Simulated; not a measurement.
# S8Cd2Al4, PBE: a self-consistent calculation at fixed positions

Program: an electronic-structure code (development build), plane waves with its own PAW datasets. The cell is a slab in vacuum. It was generated, and needn't be a real material.

## Input

Lengths are in Å, energies in eV and positions fractional. Keys for the starting density, mixing and convergence are left out.

```yaml
crystal:
  lattice:
    - [5.476848, 0.0, 0.0]
    - [2.66181, 5.753167, 0.0]
    - [0.0, 0.0, 19.391303]
  atoms:
    - { symbol: S, position: [0.263403, 0.917508, 0.109771] }
    - { symbol: S, position: [0.976007, 0.437176, 0.365075] }
    - { symbol: S, position: [0.946291, 0.556523, 0.16323] }
    - { symbol: S, position: [0.610949, 0.02855, 0.42631] }
    - { symbol: S, position: [0.60729, 0.182749, 0.23833] }
    - { symbol: S, position: [0.322065, 0.643812, 0.499664] }
    - { symbol: S, position: [0.53679, 0.349509, 0.042569] }
    - { symbol: S, position: [0.292613, 0.810964, 0.298862] }
    - { symbol: Cd, position: [0.293796, 0.245204, 0.140609] }
    - { symbol: Cd, position: [0.040323, 0.739414, 0.400224] }
    - { symbol: Al, position: [0.014693, 0.904925, 0.216598] }
    - { symbol: Al, position: [0.72658, 0.32304, 0.462413] }
    - { symbol: Al, position: [0.968343, 0.012799, 0.00638] }
    - { symbol: Al, position: [0.669818, 0.471623, 0.252691] }
kpoints:
  mp_grid: { grid: [4, 3, 1], shift: [0.5, 0.0, 0.0] }
magnetization:
  spin_polarized: false
scf:
  occupations: { method: fermi_dirac }
  lower_state_search: "off"
hamiltonian:
  pseudopotentials: { kind: paw }
  xc: pbe
basis:
  ecutwfc: 420
```

## Result

- Free energy: -25877.6081 eV per cell, -1848.4006 eV per atom (its zero depends on the PAW datasets)
- Energy extrapolated to zero smearing: -25877.4760 eV per cell
- Valence electrons: 100
- k-points at the start of the run: 6
- Spin: not polarised

Electrons near each atom are the smooth valence density's integral over a sphere (radii in Å: S 1.32, Cd 1.40, Al 1.40). The spheres may overlap, only waves up to 11 Å⁻¹ are summed, and the values aren't ionic charges.

| Atom | Electrons |
|---|---|
| S 1 | 5.41 |
| S 2 | 5.36 |
| S 3 | 5.50 |
| S 4 | 5.25 |
| S 5 | 5.61 |
| S 6 | 5.21 |
| S 7 | 5.11 |
| S 8 | 5.44 |
| Cd 9 | 19.26 |
| Cd 10 | 19.14 |
| Al 11 | 2.34 |
| Al 12 | 1.82 |
| Al 13 | 1.62 |
| Al 14 | 2.26 |

Long-wave Fourier components of the smooth valence density, as its integral over the cell times exp(-iG·r), in electrons:

| h k l | d, Å | Re | Im |
|---|---|---|---|
| 0 0 1 | 19.391 | -6.01 | -62.2 |
| 0 0 2 | 9.696 | 3.66 | -1.48 |
| 0 0 3 | 6.464 | -13.7 | -32.1 |
| 0 1 0 | 5.753 | -2.17 | 0.29 |
| 0 1 1 | 5.516 | 0.23 | -28.1 |
| 0 1 -1 | 5.516 | 6.31 | -28.4 |
| 1 0 0 | 4.971 | 7.26 | -21.6 |
| 0 1 2 | 4.948 | -32.2 | 6.10 |
| 0 1 -2 | 4.948 | 28.8 | 8.51 |
| 1 1 0 | 4.920 | -5.09 | 22.8 |
| 0 0 4 | 4.848 | -24.4 | 16.6 |
| 1 0 1 | 4.815 | -28.4 | -13.1 |
| 1 0 -1 | 4.815 | 0.08 | -0.78 |
| 1 1 1 | 4.769 | 1.74 | -2.17 |

This state isn't known to be the ground state.
